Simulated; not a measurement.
# As2Cd2Ca, r2SCAN: a self-consistent calculation at fixed positions

Program: an electronic-structure code (development build), plane waves with its own PAW datasets. The cell matches entry 7221220 of the Crystallography Open Database, at 0.987 times its volume per atom.

## Input

Lengths are in Å, energies in eV and positions fractional. Keys for the starting density, mixing and convergence are left out.

```yaml
crystal:
  lattice:
    - [4.371328, 0.0, 0.0]
    - [-2.185664, 3.785683, 0.0]
    - [0.0, 0.0, 7.151814]
  atoms:
    - { symbol: As, position: [0.3333, 0.6667, 0.2382] }
    - { symbol: As, position: [0.6667, 0.3333, 0.7618] }
    - { symbol: Cd, position: [0.3333, 0.6667, 0.6331] }
    - { symbol: Cd, position: [0.6667, 0.3333, 0.3669] }
    - { symbol: Ca, position: [0.0, 0.0, 0.0] }
kpoints:
  mp_grid: { grid: [5, 5, 3], shift: [0.0, 0.0, 0.5] }
magnetization:
  spin_polarized: false
scf:
  occupations: { method: fermi_dirac }
  lower_state_search: "off"
hamiltonian:
  pseudopotentials: { kind: paw }
  xc: r2scan
basis:
  ecutwfc: 500
```

## Result

- Free energy: -28090.8866 eV per cell, -5618.1773 eV per atom (its zero depends on the PAW datasets)
- Energy extrapolated to zero smearing: -28090.8864 eV per cell
- Valence electrons: 80
- k-points at the start of the run: 24
- Spin: not polarised

Electrons near each atom are the smooth valence density's integral over a sphere (radii in Å: As 1.40, Cd 1.40, Ca 1.40). The spheres may overlap, only waves up to 11 Å⁻¹ are summed, and the values aren't ionic charges.

| Atom | Electrons |
|---|---|
| As 1 | 14.21 |
| As 2 | 14.21 |
| Cd 3 | 18.76 |
| Cd 4 | 18.76 |
| Ca 5 | 8.40 |

Long-wave Fourier components of the smooth valence density, as its integral over the cell times exp(-iG·r), in electrons:

| h k l | d, Å | Re | Im |
|---|---|---|---|
| 0 0 1 | 7.152 | -13.9 | 0.00 |
| 1 0 0 | 3.786 | -20.3 | 0.00 |
| 0 1 0 | 3.786 | -20.3 | 0.00 |
| 1 -1 0 | 3.786 | -20.4 | 0.00 |
| 0 0 2 | 3.576 | -18.9 | 0.00 |
| 1 0 1 | 3.346 | 14.6 | 0.00 |
| 1 0 -1 | 3.346 | 15.1 | 0.00 |
| 0 1 1 | 3.346 | 15.1 | 0.00 |
| 0 1 -1 | 3.346 | 14.6 | 0.00 |
| 1 -1 1 | 3.346 | 15.1 | 0.00 |
| 1 -1 -1 | 3.346 | 14.7 | 0.00 |
| 0 1 2 | 2.599 | 38.3 | 0.00 |
| 0 1 -2 | 2.599 | -8.07 | 0.00 |
| 1 0 2 | 2.599 | -8.07 | 0.00 |

This state isn't known to be the ground state.
